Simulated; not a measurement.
# SrHf, a composed functional: a self-consistent calculation at fixed positions

Program: an electronic-structure code (development build), plane waves with its own PAW datasets. The cell is a known structure type with other elements put in, at an estimated volume. It was generated, and needn't be a real material.

## Input

Lengths are in Å, energies in eV and positions fractional. Keys for the starting density, mixing and convergence are left out.

```yaml
crystal:
  lattice:
    - [3.776761, 0.0, 0.0]
    - [0.0, 3.776761, 0.0]
    - [0.0, 0.0, 3.776761]
  atoms:
    - { symbol: Sr, position: [0.0, 0.0, 0.0] }
    - { symbol: Hf, position: [0.5, 0.5, 0.5] }
kpoints:
  mp_grid: { grid: [5, 5, 5], shift: [0.5, 0.5, 0.5] }
magnetization:
  spin_polarized: false
scf:
  occupations: { method: fermi_dirac, width: 0.1353 }
  lower_state_search: "off"
hamiltonian:
  pseudopotentials: { kind: paw }
  xc: { exchange: r2scan, correlation: pbe }
basis:
  ecutwfc: 500
```

## Result

- Free energy: -19283.1703 eV per cell, -9641.5852 eV per atom (its zero depends on the PAW datasets)
- Energy extrapolated to zero smearing: -19283.1107 eV per cell
- Valence electrons: 36
- k-points at the start of the run: 10
- Spin: not polarised

Electrons near each atom are the smooth valence density's integral over a sphere (radii in Å: Sr 1.40, Hf 1.40). The spheres may overlap, only waves up to 11 Å⁻¹ are summed, and the values aren't ionic charges.

| Atom | Electrons |
|---|---|
| Sr 1 | 8.26 |
| Hf 2 | 23.78 |

Long-wave Fourier components of the smooth valence density, as its integral over the cell times exp(-iG·r), in electrons:

| h k l | d, Å | Re | Im |
|---|---|---|---|
| 0 0 1 | 3.777 | -13.9 | 0.00 |
| 0 1 0 | 3.777 | -13.9 | 0.00 |
| 1 0 0 | 3.777 | -13.9 | 0.00 |
| 0 1 1 | 2.671 | 19.8 | 0.00 |
| 0 1 -1 | 2.671 | 19.8 | 0.00 |
| 1 0 1 | 2.671 | 19.8 | 0.00 |
| 1 0 -1 | 2.671 | 19.8 | 0.00 |
| 1 1 0 | 2.671 | 19.8 | 0.00 |
| 1 -1 0 | 2.671 | 19.8 | 0.00 |
| 1 1 1 | 2.180 | -10.4 | 0.00 |
| 1 1 -1 | 2.180 | -10.4 | 0.00 |
| 1 -1 1 | 2.180 | -10.4 | 0.00 |
| 1 -1 -1 | 2.180 | -10.4 | 0.00 |
| 0 0 2 | 1.888 | 13.7 | 0.00 |

This state isn't known to be the ground state.
